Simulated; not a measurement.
# Os2Zn6, PBE: a self-consistent calculation at fixed positions

Program: an electronic-structure code (development build), plane waves with its own PAW datasets. The cell is a known structure type with other elements put in, then strained and with its atoms displaced. It was generated, and needn't be a real material.

## Input

Lengths are in Å, energies in eV and positions fractional. Keys for the starting density, mixing and convergence are left out.

```yaml
crystal:
  lattice:
    - [-0.015389, 3.74677, 0.016858]
    - [3.766485, -0.015389, -0.003314]
    - [1.882386, 1.830911, -7.736496]
  atoms:
    - { symbol: Os, position: [0.116443, 0.160275, 0.760224] }
    - { symbol: Os, position: [0.890147, 0.870118, 0.246001] }
    - { symbol: Zn, position: [0.489458, 0.006817, 0.996938] }
    - { symbol: Zn, position: [0.9874, 0.519803, 0.011902] }
    - { symbol: Zn, position: [0.75961, 0.274643, 0.510875] }
    - { symbol: Zn, position: [0.256817, 0.757616, 0.510946] }
    - { symbol: Zn, position: [0.643765, 0.623635, 0.742449] }
    - { symbol: Zn, position: [0.367218, 0.356285, 0.268484] }
kpoints:
  mp_grid: { grid: [5, 5, 3], shift: [0.5, 0.0, 0.5] }
magnetization:
  spin_polarized: false
scf:
  occupations: { method: fermi_dirac, width: 0.0657 }
  lower_state_search: "off"
hamiltonian:
  pseudopotentials: { kind: paw }
  xc: pbe
basis:
  ecutwfc: 420
```

## Result

- Free energy: -42682.3154 eV per cell, -5335.2894 eV per atom (its zero depends on the PAW datasets)
- Energy extrapolated to zero smearing: -42682.2828 eV per cell
- Valence electrons: 104
- k-points at the start of the run: 38
- Spin: not polarised

Electrons near each atom are the smooth valence density's integral over a sphere (radii in Å: Os 1.40, Zn 1.40). The spheres may overlap, only waves up to 11 Å⁻¹ are summed, and the values aren't ionic charges.

| Atom | Electrons |
|---|---|
| Os 1 | 14.95 |
| Os 2 | 14.88 |
| Zn 3 | 11.65 |
| Zn 4 | 11.67 |
| Zn 5 | 11.68 |
| Zn 6 | 11.64 |
| Zn 7 | 11.70 |
| Zn 8 | 11.60 |

Long-wave Fourier components of the smooth valence density, as its integral over the cell times exp(-iG·r), in electrons:

| h k l | d, Å | Re | Im |
|---|---|---|---|
| 0 0 1 | 7.743 | -0.54 | 0.95 |
| 0 0 2 | 3.872 | -3.46 | -1.50 |
| 0 1 1 | 3.661 | 6.11 | -0.97 |
| 0 1 0 | 3.658 | -0.06 | -1.21 |
| 1 0 0 | 3.649 | 4.66 | 0.17 |
| 1 0 1 | 3.634 | 1.62 | -0.42 |
| 1 0 -1 | 3.045 | 2.18 | 0.91 |
| 0 1 2 | 3.045 | 2.85 | 3.76 |
| 0 1 -1 | 3.040 | 0.32 | 2.27 |
| 1 0 2 | 3.019 | 0.24 | -2.08 |
| 1 -1 0 | 2.667 | -0.08 | -3.60 |
| 1 1 1 | 2.645 | 0.27 | 1.83 |
| 0 0 3 | 2.581 | 1.76 | 1.61 |
| 1 -1 -1 | 2.528 | 2.11 | -0.53 |

This state isn't known to be the ground state.
